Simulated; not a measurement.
# Si4Re2, r2SCAN with spin-orbit coupling: a self-consistent calculation at fixed positions

Program: an electronic-structure code (development build), plane waves with its own PAW datasets. The cell matches entry 1534882 of the Crystallography Open Database, at 1.027 times its volume per atom.

## Input

Lengths are in Å, energies in eV and positions fractional. Keys for the starting density, mixing and convergence are left out.

```yaml
crystal:
  lattice:
    - [0.0, 3.172033, 0.0]
    - [6.31178, 0.0, 0.0]
    - [1.577945, 1.586016, -3.872725]
  atoms:
    - { symbol: Si, position: [0.339, 0.1695, 0.322] }
    - { symbol: Si, position: [0.339, 0.6695, 0.322] }
    - { symbol: Si, position: [0.661, 0.3305, 0.678] }
    - { symbol: Si, position: [0.661, 0.8305, 0.678] }
    - { symbol: Re, position: [0.0, 0.0, 0.0], spin: 2, spin_axis: [0.35281, 0.35461, -0.86589] }
    - { symbol: Re, position: [0.0, 0.5, 0.0], spin: 2, spin_axis: [0.35281, 0.35461, -0.86589] }
kpoints:
  mp_grid: { grid: [6, 3, 5], shift: [0.5, 0.0, 0.5] }
magnetization:
  noncollinear: true
  spin_orbit: true
scf:
  occupations: { method: fermi_dirac }
hamiltonian:
  pseudopotentials: { kind: paw_fr }
  xc: r2scan
basis:
  ecutwfc: 500
```

## Result

- Free energy: -24268.8522 eV per cell, -4044.8087 eV per atom (its zero depends on the PAW datasets)
- Energy extrapolated to zero smearing: -24268.8045 eV per cell
- Valence electrons: 46
- k-points at the start of the run: 45
- Spin: spinor wavefunctions, with every site's spin moment under 0.01 μB

Electrons near each atom are the smooth valence density's integral over a sphere (radii in Å: Si 1.40, Re 1.40). The spheres may overlap, only waves up to 11 Å⁻¹ are summed, and the values aren't ionic charges.

| Atom | Electrons |
|---|---|
| Si 1 | 3.96 |
| Si 2 | 3.96 |
| Si 3 | 3.96 |
| Si 4 | 3.96 |
| Re 5 | 14.08 |
| Re 6 | 14.08 |

Long-wave Fourier components of the smooth valence density, as its integral over the cell times exp(-iG·r), in electrons:

| h k l | d, Å | Re | Im |
|---|---|---|---|
| 0 0 1 | 3.873 | 17.4 | 0.00 |
| 1 0 0 | 2.935 | 14.1 | 0.00 |
| 1 0 1 | 2.935 | 14.1 | 0.00 |
| 0 2 0 | 2.923 | 14.0 | 0.00 |
| 0 2 1 | 2.923 | 14.0 | 0.00 |
| 1 2 1 | 2.237 | 12.1 | 0.00 |
| 1 -2 0 | 2.237 | 12.1 | 0.00 |
| 1 0 -1 | 2.002 | 8.99 | 0.00 |
| 1 0 2 | 2.002 | 8.98 | 0.00 |
| 0 2 2 | 1.998 | 8.95 | 0.00 |
| 0 2 -1 | 1.998 | 8.95 | 0.00 |
| 1 2 0 | 1.937 | 8.50 | 0.00 |
| 1 -2 -1 | 1.937 | 8.49 | 0.00 |
| 1 2 2 | 1.937 | 8.49 | 0.00 |

This state isn't known to be the ground state.
